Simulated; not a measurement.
# F, r2SCAN: a self-consistent calculation at fixed positions

Program: an electronic-structure code (development build), plane waves with its own PAW datasets. The system is an isolated atom, molecule or cluster in a periodic box.

## Input

Lengths are in Å, energies in eV and positions fractional. Keys for the starting density, mixing and convergence are left out.

```yaml
crystal:
  lattice:
    - [10.521301, 0.0, 0.0]
    - [0.0, 10.904679, 0.0]
    - [0.0, 0.0, 10.036565]
  atoms:
    - { symbol: F, position: [0.714921, 0.960467, 0.528881] }
kpoints:
  mp_grid: { grid: [1, 1, 1], shift: [0.0, 0.0, 0.0] }
magnetization:
  spin_polarized: false
scf:
  occupations: { method: gaussian, width: 0.0139 }
  lower_state_search: "off"
hamiltonian:
  pseudopotentials: { kind: paw }
  xc: r2scan
basis:
  ecutwfc: 500
```

## Result

- Free energy: -804.6304 eV per cell, -804.6304 eV per atom (its zero depends on the PAW datasets)
- Energy extrapolated to zero smearing: -804.6230 eV per cell
- Valence electrons: 7
- k-points at the start of the run: 1
- Spin: not polarised

Electrons near each atom are the smooth valence density's integral over a sphere (radii in Å: F 0.96). The spheres may overlap, only waves up to 11 Å⁻¹ are summed, and the values aren't ionic charges.

| Atom | Electrons |
|---|---|
| F 1 | 6.26 |

Long-wave Fourier components of the smooth valence density, as its integral over the cell times exp(-iG·r), in electrons:

| h k l | d, Å | Re | Im |
|---|---|---|---|
| 0 1 0 | 10.905 | 6.63 | 1.68 |
| 1 0 0 | 10.521 | -1.49 | 6.66 |
| 0 0 1 | 10.037 | -6.70 | 1.23 |
| 1 1 0 | 7.572 | -3.02 | 5.95 |
| 1 -1 0 | 7.572 | 0.19 | 6.67 |
| 0 1 1 | 7.385 | -6.65 | -0.45 |
| 0 1 -1 | 7.385 | -6.06 | -2.77 |
| 1 0 1 | 7.262 | 0.26 | -6.64 |
| 1 0 -1 | 7.262 | 2.60 | -6.12 |
| 1 1 1 | 6.045 | 1.84 | -6.24 |
| 1 1 -1 | 6.045 | 3.94 | -5.17 |
| 1 -1 1 | 6.045 | -1.35 | -6.36 |
| 1 -1 -1 | 6.045 | 0.99 | -6.42 |
| 0 2 0 | 5.452 | 5.62 | 3.05 |

This state isn't known to be the ground state.
